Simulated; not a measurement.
# NiSi2Tm, r2SCAN: a self-consistent calculation at fixed positions

Program: an electronic-structure code (development build), plane waves with its own PAW datasets. The cell is a crystal's, with a point defect. It was generated, and needn't be a real material.

## Input

Lengths are in Å, energies in eV and positions fractional. Keys for the starting density, mixing and convergence are left out.

```yaml
crystal:
  lattice:
    - [0.022935, 3.879337, 0.0342]
    - [3.87065, 0.022935, -0.065623]
    - [2.026566, 1.909561, -4.658463]
  atoms:
    - { symbol: Ni, position: [0.753363, 0.262317, 0.490911], spin: 2.0 }
    - { symbol: Si, position: [0.382562, 0.381164, 0.285044] }
    - { symbol: Si, position: [0.660791, 0.587002, 0.719158] }
    - { symbol: Tm, position: [0.04316, 0.060509, 0.028991], spin: 2.0 }
kpoints:
  mp_grid: { grid: [5, 5, 4], shift: [0.0, 0.5, 0.5] }
magnetization:
  spin_polarized: true
scf:
  occupations: { method: gaussian, width: 0.0119 }
hamiltonian:
  pseudopotentials: { kind: paw }
  xc: r2scan
basis:
  ecutwfc: 500
```

## Result

- Free energy: -20047.4050 eV per cell, -5011.8512 eV per atom (its zero depends on the PAW datasets)
- Energy extrapolated to zero smearing: -20047.4048 eV per cell
- Valence electrons: 49
- k-points at the start of the run: 50
- Spin: collinear
- Total spin moment of the cell: about 1.8 μB

Electrons near each atom are the smooth valence density's integral over a sphere (radii in Å: Ni 1.38, Si 1.40, Tm 1.40). The spheres may overlap, only waves up to 11 Å⁻¹ are summed, and the values aren't ionic charges. The spin moments are the program's own, from other spheres that don't overlap.

| Atom | Electrons | Spin moment, μB |
|---|---|---|
| Ni 1 | 18.48 | 0.02 |
| Si 2 | 3.68 | 0.00 |
| Si 3 | 3.66 | 0.00 |
| Tm 4 | 20.88 | 1.74 |

Long-wave Fourier components of the smooth valence density, as the integral over the cell of the density times exp(-iG·r), in electrons:

| h k l | d, Å | Re | Im |
|---|---|---|---|
| 0 0 1 | 4.640 | 1.85 | -4.36 |
| 0 1 1 | 3.615 | 13.5 | 5.42 |
| 1 0 0 | 3.602 | 14.7 | 10.4 |
| 1 0 1 | 3.556 | 14.0 | -21.9 |
| 0 1 0 | 3.528 | 12.2 | -21.3 |
| 1 1 1 | 2.756 | -1.59 | -10.5 |
| 1 -1 0 | 2.722 | 3.09 | 0.45 |
| 0 1 2 | 2.458 | 11.5 | -21.3 |
| 1 0 -1 | 2.440 | 13.4 | -13.3 |
| 1 0 2 | 2.397 | 10.4 | 3.73 |
| 1 -1 -1 | 2.387 | 24.5 | 3.97 |
| 1 1 2 | 2.382 | 18.7 | -11.2 |
| 0 1 -1 | 2.377 | 15.3 | 9.13 |
| 1 1 0 | 2.358 | 22.4 | -9.20 |

This state isn't known to be the ground state. An open f shell has many self-consistent states, and a run often ends in a higher one.
